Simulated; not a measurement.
# DyCu, PBE: a self-consistent calculation at fixed positions

Program: an electronic-structure code (development build), plane waves with its own PAW datasets. The cell is a known structure type with other elements put in, at an estimated volume. It was generated, and needn't be a real material.

## Input

Lengths are in Å, energies in eV and positions fractional. Keys for the starting density, mixing and convergence are left out.

```yaml
crystal:
  lattice:
    - [0.0, 2.767916, 2.767916]
    - [2.767916, 0.0, 2.767916]
    - [2.767916, 2.767916, 0.0]
  atoms:
    - { symbol: Dy, position: [0.0, 0.0, 0.0] }
    - { symbol: Cu, position: [0.5, 0.5, 0.5] }
kpoints:
  mp_grid: { grid: [6, 6, 6], shift: [0.0, 0.0, 0.0] }
magnetization:
  spin_polarized: false
scf:
  occupations: { method: fermi_dirac }
  lower_state_search: "off"
hamiltonian:
  pseudopotentials: { kind: paw }
  xc: pbe
basis:
  ecutwfc: 420
```

## Result

- Free energy: -17226.8600 eV per cell, -8613.4300 eV per atom (its zero depends on the PAW datasets)
- Energy extrapolated to zero smearing: -17226.4716 eV per cell
- Valence electrons: 39
- k-points at the start of the run: 16
- Spin: not polarised

Electrons near each atom are the smooth valence density's integral over a sphere (radii in Å: Dy 1.40, Cu 1.40). The spheres may overlap, only waves up to 11 Å⁻¹ are summed, and the values aren't ionic charges.

| Atom | Electrons |
|---|---|
| Dy 1 | 17.95 |
| Cu 2 | 18.58 |

Long-wave Fourier components of the smooth valence density, as the integral over the cell of the density times exp(-iG·r), in electrons:

| h k l | d, Å | Re | Im |
|---|---|---|---|
| 0 1 0 | 3.196 | -1.74 | 0.00 |
| 1 0 0 | 3.196 | -1.74 | 0.00 |
| 0 0 1 | 3.196 | -1.74 | 0.00 |
| 1 1 1 | 3.196 | -1.74 | 0.00 |
| 0 1 1 | 2.768 | 25.9 | 0.00 |
| 1 0 1 | 2.768 | 25.9 | 0.00 |
| 1 1 0 | 2.768 | 25.9 | 0.00 |
| 0 1 -1 | 1.957 | 19.6 | 0.00 |
| 1 0 -1 | 1.957 | 19.6 | 0.00 |
| 1 1 2 | 1.957 | 19.6 | 0.00 |
| 1 2 1 | 1.957 | 19.6 | 0.00 |
| 1 -1 0 | 1.957 | 19.6 | 0.00 |
| 2 1 1 | 1.957 | 19.6 | 0.00 |
| 0 2 1 | 1.669 | -2.91 | 0.00 |

This state isn't known to be the ground state. Spin polarisation was switched off, and a magnetic state may lie much lower.
